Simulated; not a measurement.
# Yb4Zn8, PBE: a self-consistent calculation at fixed positions

Program: an electronic-structure code (development build), plane waves with its own PAW datasets. The cell is strained, with displaced atoms. It was generated, and needn't be a real material.

## Input

Lengths are in Å, energies in eV and positions fractional. Keys for the starting density, mixing and convergence are left out.

```yaml
crystal:
  lattice:
    - [2.189263, 3.662918, 3.708784]
    - [4.448573, -7.397796, 0.02732]
    - [2.255411, 3.732444, -3.816034]
  atoms:
    - { symbol: Yb, position: [0.200256, 0.376514, 0.059452] }
    - { symbol: Yb, position: [0.678744, 0.895795, 0.583602] }
    - { symbol: Yb, position: [0.34424, 0.129733, 0.40042] }
    - { symbol: Yb, position: [0.819802, 0.622253, 0.945158] }
    - { symbol: Zn, position: [0.692275, 0.471891, 0.345932] }
    - { symbol: Zn, position: [0.169839, 0.970518, 0.884356] }
    - { symbol: Zn, position: [0.90233, 0.276045, 0.557482] }
    - { symbol: Zn, position: [0.378644, 0.77491, 0.03226] }
    - { symbol: Zn, position: [0.805375, 0.011605, 0.119363] }
    - { symbol: Zn, position: [0.294189, 0.545352, 0.656687] }
    - { symbol: Zn, position: [0.600775, 0.212945, 0.948823] }
    - { symbol: Zn, position: [0.10225, 0.713035, 0.448766] }
kpoints:
  mp_grid: { grid: [4, 3, 4], shift: [0.0, 0.0, 0.5] }
magnetization:
  spin_polarized: false
scf:
  occupations: { method: fermi_dirac }
  lower_state_search: "off"
hamiltonian:
  pseudopotentials: { kind: paw }
  xc: pbe
basis:
  ecutwfc: 420
```

## Result

- Free energy: -81735.9300 eV per cell, -6811.3275 eV per atom (its zero depends on the PAW datasets)
- Energy extrapolated to zero smearing: -81735.6735 eV per cell
- Valence electrons: 192
- k-points at the start of the run: 24
- Spin: not polarised

Electrons near each atom are the smooth valence density's integral over a sphere (radii in Å: Yb 1.40, Zn 1.40). The spheres may overlap, only waves up to 11 Å⁻¹ are summed, and the values aren't ionic charges.

| Atom | Electrons |
|---|---|
| Yb 1 | 22.00 |
| Yb 2 | 22.02 |
| Yb 3 | 22.01 |
| Yb 4 | 22.04 |
| Zn 5 | 11.30 |
| Zn 6 | 11.38 |
| Zn 7 | 11.25 |
| Zn 8 | 11.39 |
| Zn 9 | 11.37 |
| Zn 10 | 11.36 |
| Zn 11 | 11.33 |
| Zn 12 | 11.26 |

Long-wave Fourier components of the smooth valence density, as its integral over the cell times exp(-iG·r), in electrons:

| h k l | d, Å | Re | Im |
|---|---|---|---|
| 0 1 0 | 7.624 | 1.37 | -0.32 |
| 0 0 1 | 5.420 | 8.40 | -0.81 |
| 0 1 -1 | 5.323 | 0.10 | 1.40 |
| 1 0 0 | 5.288 | -2.38 | -0.36 |
| 1 -1 0 | 5.226 | 0.91 | -0.36 |
| 1 -1 1 | 4.311 | -3.72 | -6.81 |
| 0 1 1 | 3.858 | -33.6 | 2.57 |
| 0 2 0 | 3.812 | 4.83 | -2.93 |
| 1 0 1 | 3.809 | -1.07 | 0.27 |
| 1 1 0 | 3.798 | -31.6 | 9.71 |
| 1 0 -1 | 3.761 | 18.5 | -6.46 |
| 0 2 -1 | 3.754 | 4.78 | 1.27 |
| 1 -2 0 | 3.730 | 0.81 | 6.02 |
| 1 -2 1 | 3.698 | -16.8 | -1.52 |

This state isn't known to be the ground state.
